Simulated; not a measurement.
# Ge4N4O2, PBE: a self-consistent calculation at fixed positions

Program: an electronic-structure code (development build), plane waves with its own PAW datasets. The cell is a slab in vacuum. It was generated, and needn't be a real material.

## Input

Lengths are in Å, energies in eV and positions fractional. Keys for the starting density, mixing and convergence are left out.

```yaml
crystal:
  lattice:
    - [7.349234, 0.0, 0.0]
    - [1.755913, 5.096812, 0.0]
    - [0.0, 0.0, 21.36590659]
  atoms:
    - { symbol: Ge, position: [0.728045, 0.353039, 0.43655445] }
    - { symbol: Ge, position: [0.457078, 0.806542, 0.50975032] }
    - { symbol: Ge, position: [0.040731, 0.161963, 0.53918545] }
    - { symbol: Ge, position: [0.615252, 0.23922, 0.56587284] }
    - { symbol: "N", position: [0.571072, 0.465412, 0.49476763] }
    - { symbol: "N", position: [0.250672, 0.854145, 0.55529274] }
    - { symbol: "N", position: [0.375924, 0.96953, 0.43412716] }
    - { symbol: "N", position: [0.967511, 0.136407, 0.45926359] }
    - { symbol: O, position: [0.127794, 0.422872, 0.53703678] }
    - { symbol: O, position: [0.629258, 0.914517, 0.53764394] }
kpoints:
  mp_grid: { grid: [3, 4, 1], shift: [0.0, 0.0, 0.0] }
magnetization:
  spin_polarized: false
scf:
  occupations: { method: fermi_dirac }
hamiltonian:
  pseudopotentials: { kind: paw }
  xc: pbe
basis:
  ecutwfc: 420
efield:
  axis: 3
  dipole_correction: true
```

## Result

- Free energy: -19836.2326 eV per cell, -1983.6233 eV per atom (its zero depends on the PAW datasets)
- Energy extrapolated to zero smearing: -19836.0207 eV per cell
- Valence electrons: 88
- k-points at the start of the run: 7
- Spin: not polarised

Electrons near each atom are the smooth valence density's integral over a sphere (radii in Å: Ge 1.40, N 1.02, O 0.95). The spheres may overlap, only waves up to 11 Å⁻¹ are summed, and the values aren't ionic charges.

| Atom | Electrons |
|---|---|
| Ge 1 | 13.74 |
| Ge 2 | 15.14 |
| Ge 3 | 14.04 |
| Ge 4 | 13.20 |
| N 5 | 5.27 |
| N 6 | 4.81 |
| N 7 | 4.41 |
| N 8 | 4.77 |
| O 9 | 5.52 |
| O 10 | 5.83 |

Long-wave Fourier components of the smooth valence density, as the integral over the cell of the density times exp(-iG·r), in electrons:

| h k l | d, Å | Re | Im |
|---|---|---|---|
| 0 0 1 | 21.366 | -83.3 | 5.43 |
| 0 0 2 | 10.683 | 70.2 | -10.4 |
| 0 0 3 | 7.122 | -51.5 | 14.4 |
| 1 0 0 | 6.948 | -14.0 | 9.10 |
| 1 0 1 | 6.608 | 16.1 | -8.61 |
| 1 0 -1 | 6.608 | 10.2 | -7.42 |
| 1 0 2 | 5.825 | -16.5 | 6.02 |
| 1 0 -2 | 5.825 | -5.26 | 4.08 |
| 0 0 4 | 5.341 | 30.6 | -17.3 |
| 0 1 0 | 5.097 | 9.30 | -19.8 |
| 1 0 3 | 4.973 | 15.5 | -1.87 |
| 1 0 -3 | 4.973 | 0.24 | 0.06 |
| 0 1 1 | 4.958 | -7.92 | 21.1 |
| 0 1 -1 | 4.958 | -9.89 | 14.5 |

This state isn't known to be the ground state.
